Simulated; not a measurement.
# Ge2Se4, PBE: a self-consistent calculation at fixed positions

Program: an electronic-structure code (development build), plane waves with its own PAW datasets. The cell is disordered. It was generated, and needn't be a real material.

## Input

Lengths are in Å, energies in eV and positions fractional. Keys for the starting density, mixing and convergence are left out.

```yaml
crystal:
  lattice:
    - [5.837108, -0.439401, -0.233787]
    - [-1.817891, 6.22123, 0.457041]
    - [1.144213, 0.944511, 4.553627]
  atoms:
    - { symbol: Ge, position: [0.928986, 0.946448, 0.136138] }
    - { symbol: Se, position: [0.730261, 0.182988, 0.689523] }
    - { symbol: Se, position: [0.259214, 0.17143, 0.503089] }
    - { symbol: Se, position: [0.463115, 0.49429, 0.880896] }
    - { symbol: Se, position: [0.362918, 0.812697, 0.239221] }
    - { symbol: Ge, position: [0.93218, 0.493142, 0.063733] }
kpoints:
  mp_grid: { grid: [4, 3, 4], shift: [0.5, 0.5, 0.0] }
magnetization:
  spin_polarized: false
scf:
  occupations: { method: fermi_dirac }
  lower_state_search: "off"
hamiltonian:
  pseudopotentials: { kind: paw }
  xc: pbe
basis:
  ecutwfc: 420
```

## Result

- Free energy: -30463.9603 eV per cell, -5077.3267 eV per atom (its zero depends on the PAW datasets)
- Energy extrapolated to zero smearing: -30463.8930 eV per cell
- Valence electrons: 92
- k-points at the start of the run: 24
- Spin: not polarised

Electrons near each atom are the smooth valence density's integral over a sphere (radii in Å: Ge 1.40, Se 1.40). The spheres may overlap, only waves up to 11 Å⁻¹ are summed, and the values aren't ionic charges.

| Atom | Electrons |
|---|---|
| Ge 1 | 12.34 |
| Se 2 | 14.69 |
| Se 3 | 14.66 |
| Se 4 | 14.67 |
| Se 5 | 14.69 |
| Ge 6 | 12.35 |

Long-wave Fourier components of the smooth valence density, as its integral over the cell times exp(-iG·r), in electrons:

| h k l | d, Å | Re | Im |
|---|---|---|---|
| 0 1 0 | 5.841 | 3.11 | -9.30 |
| 1 0 0 | 5.270 | -3.32 | -3.69 |
| 1 -1 0 | 5.053 | -0.27 | 0.66 |
| 0 0 1 | 4.522 | 10.5 | -4.73 |
| 0 1 1 | 4.179 | 5.40 | 5.83 |
| 1 0 1 | 4.020 | -6.25 | -0.52 |
| 1 -1 1 | 3.410 | -1.85 | 8.62 |
| 1 -1 -1 | 3.331 | 1.43 | -0.82 |
| 1 1 0 | 3.306 | 13.8 | -3.61 |
| 1 1 1 | 3.221 | -2.44 | 13.8 |
| 0 1 -1 | 3.176 | -40.4 | 26.5 |
| 1 -2 0 | 3.147 | 9.15 | 7.58 |
| 1 0 -1 | 3.044 | 18.4 | 22.2 |
| 0 2 0 | 2.921 | 6.93 | -1.77 |

This state isn't known to be the ground state.
